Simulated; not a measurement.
# ClLuO4Bi2, PBE: a self-consistent calculation at fixed positions

Program: an electronic-structure code (development build), plane waves with its own PAW datasets. The cell is strained, with displaced atoms. It was generated, and needn't be a real material.

## Input

Lengths are in Å, energies in eV and positions fractional. Keys for the starting density, mixing and convergence are left out.

```yaml
crystal:
  lattice:
    - [3.805214, 0.114107, -0.029254]
    - [0.114107, 3.76927, -0.015317]
    - [-0.067764, -0.03548, 8.950305]
  atoms:
    - { symbol: Cl, position: [0.000566, 0.024694, 0.500749] }
    - { symbol: Lu, position: [0.031532, 0.035416, 0.018605] }
    - { symbol: O, position: [0.530763, 0.994269, 0.850173] }
    - { symbol: O, position: [0.985853, 0.582877, 0.856941] }
    - { symbol: O, position: [0.494987, 0.003355, 0.155821] }
    - { symbol: O, position: [0.019852, 0.515243, 0.164552] }
    - { symbol: Bi, position: [0.498463, 0.520153, 0.710273] }
    - { symbol: Bi, position: [0.500277, 0.528859, 0.27614] }
kpoints:
  mp_grid: { grid: [5, 5, 2], shift: [0.0, 0.0, 0.5] }
magnetization:
  spin_polarized: false
scf:
  occupations: { method: cold, width: 0.0948 }
  lower_state_search: "off"
hamiltonian:
  pseudopotentials: { kind: paw }
  xc: pbe
basis:
  ecutwfc: 420
```

## Result

- Free energy: -42879.3379 eV per cell, -5359.9172 eV per atom (its zero depends on the PAW datasets)
- Energy extrapolated to zero smearing: -42879.3379 eV per cell
- Valence electrons: 86
- k-points at the start of the run: 25
- Spin: not polarised

Electrons near each atom are the smooth valence density's integral over a sphere (radii in Å: Cl 1.28, Lu 1.40, O 0.95, Bi 1.40). The spheres may overlap, only waves up to 11 Å⁻¹ are summed, and the values aren't ionic charges.

| Atom | Electrons |
|---|---|
| Cl 1 | 6.21 |
| Lu 2 | 23.04 |
| O 3 | 5.66 |
| O 4 | 5.65 |
| O 5 | 5.80 |
| O 6 | 5.79 |
| Bi 7 | 12.69 |
| Bi 8 | 12.93 |

Long-wave Fourier components of the smooth valence density, as its integral over the cell times exp(-iG·r), in electrons:

| h k l | d, Å | Re | Im |
|---|---|---|---|
| 0 0 1 | 8.949 | 24.7 | -3.46 |
| 0 0 2 | 4.475 | -1.81 | -5.71 |
| 1 0 0 | 3.800 | 4.41 | -3.27 |
| 0 1 0 | 3.764 | 5.14 | 1.03 |
| 1 0 -1 | 3.516 | 19.8 | -1.06 |
| 1 0 1 | 3.479 | 15.6 | -5.34 |
| 0 1 -1 | 3.479 | 19.8 | -0.91 |
| 0 1 1 | 3.461 | 16.4 | -3.40 |
| 0 0 3 | 2.983 | 4.33 | -2.41 |
| 1 0 -2 | 2.918 | 36.0 | -0.92 |
| 0 1 -2 | 2.891 | 35.6 | -4.48 |
| 1 0 2 | 2.875 | 30.3 | -5.51 |
| 0 1 2 | 2.870 | 29.7 | -9.32 |
| 1 1 0 | 2.758 | 15.5 | -5.95 |

This state isn't known to be the ground state.
